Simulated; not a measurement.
# Ba2Sb2Re2, a composed functional: a self-consistent calculation at fixed positions

Program: an electronic-structure code (development build), plane waves with its own PAW datasets. The cell is a known structure type with other elements put in, at an estimated volume. It was generated, and needn't be a real material.

## Input

Lengths are in Å, energies in eV and positions fractional. Keys for the starting density, mixing and convergence are left out.

```yaml
crystal:
  lattice:
    - [4.97964588, 0.0, 0.0]
    - [-2.48982294, 4.31250453, 0.0]
    - [0.0, 0.0, 9.16388125]
  atoms:
    - { symbol: Ba, position: [0.0, 0.0, 0.0] }
    - { symbol: Ba, position: [0.0, 0.0, 0.5] }
    - { symbol: Sb, position: [0.6667, 0.3333, 0.25] }
    - { symbol: Sb, position: [0.3334, 0.6667, 0.75] }
    - { symbol: Re, position: [0.3333, 0.6667, 0.25] }
    - { symbol: Re, position: [0.6666, 0.3333, 0.75] }
kpoints:
  mp_grid: { grid: [4, 4, 2], shift: [0.0, 0.0, 0.0] }
magnetization:
  spin_polarized: false
scf:
  occupations: { method: gaussian, width: 0.2087 }
  lower_state_search: "off"
hamiltonian:
  pseudopotentials: { kind: paw }
  xc: { exchange: r2scan, correlation: pbe }
basis:
  ecutwfc: 500
```

## Result

- Free energy: -46678.7340 eV per cell, -7779.7890 eV per atom (its zero depends on the PAW datasets)
- Energy extrapolated to zero smearing: -46678.6323 eV per cell
- Valence electrons: 80
- k-points at the start of the run: 14
- Spin: not polarised

Electrons near each atom are the smooth valence density's integral over a sphere (radii in Å: Ba 1.40, Sb 1.40, Re 1.40). The spheres may overlap, only waves up to 11 Å⁻¹ are summed, and the values aren't ionic charges.

| Atom | Electrons |
|---|---|
| Ba 1 | 7.36 |
| Ba 2 | 7.36 |
| Sb 3 | 13.10 |
| Sb 4 | 13.10 |
| Re 5 | 13.28 |
| Re 6 | 13.28 |

Long-wave Fourier components of the smooth valence density, as its integral over the cell times exp(-iG·r), in electrons:

| h k l | d, Å | Re | Im |
|---|---|---|---|
| 0 0 2 | 4.582 | -34.1 | 0.00 |
| 0 1 0 | 4.312 | -11.2 | 0.00 |
| 1 0 0 | 4.312 | -11.2 | 0.00 |
| 1 -1 0 | 4.312 | -11.2 | 0.00 |
| 0 1 1 | 3.902 | -0.53 | 0.00 |
| 0 1 -1 | 3.902 | 0.53 | 0.00 |
| 1 0 1 | 3.902 | 0.53 | -0.01 |
| 1 0 -1 | 3.902 | -0.53 | 0.01 |
| 1 -1 1 | 3.902 | -0.53 | 0.01 |
| 1 -1 -1 | 3.902 | 0.53 | -0.01 |
| 0 1 2 | 3.140 | 25.1 | 0.00 |
| 0 1 -2 | 3.140 | 25.1 | 0.00 |
| 1 0 2 | 3.140 | 25.1 | 0.00 |
| 1 0 -2 | 3.140 | 25.1 | 0.00 |

This state isn't known to be the ground state.
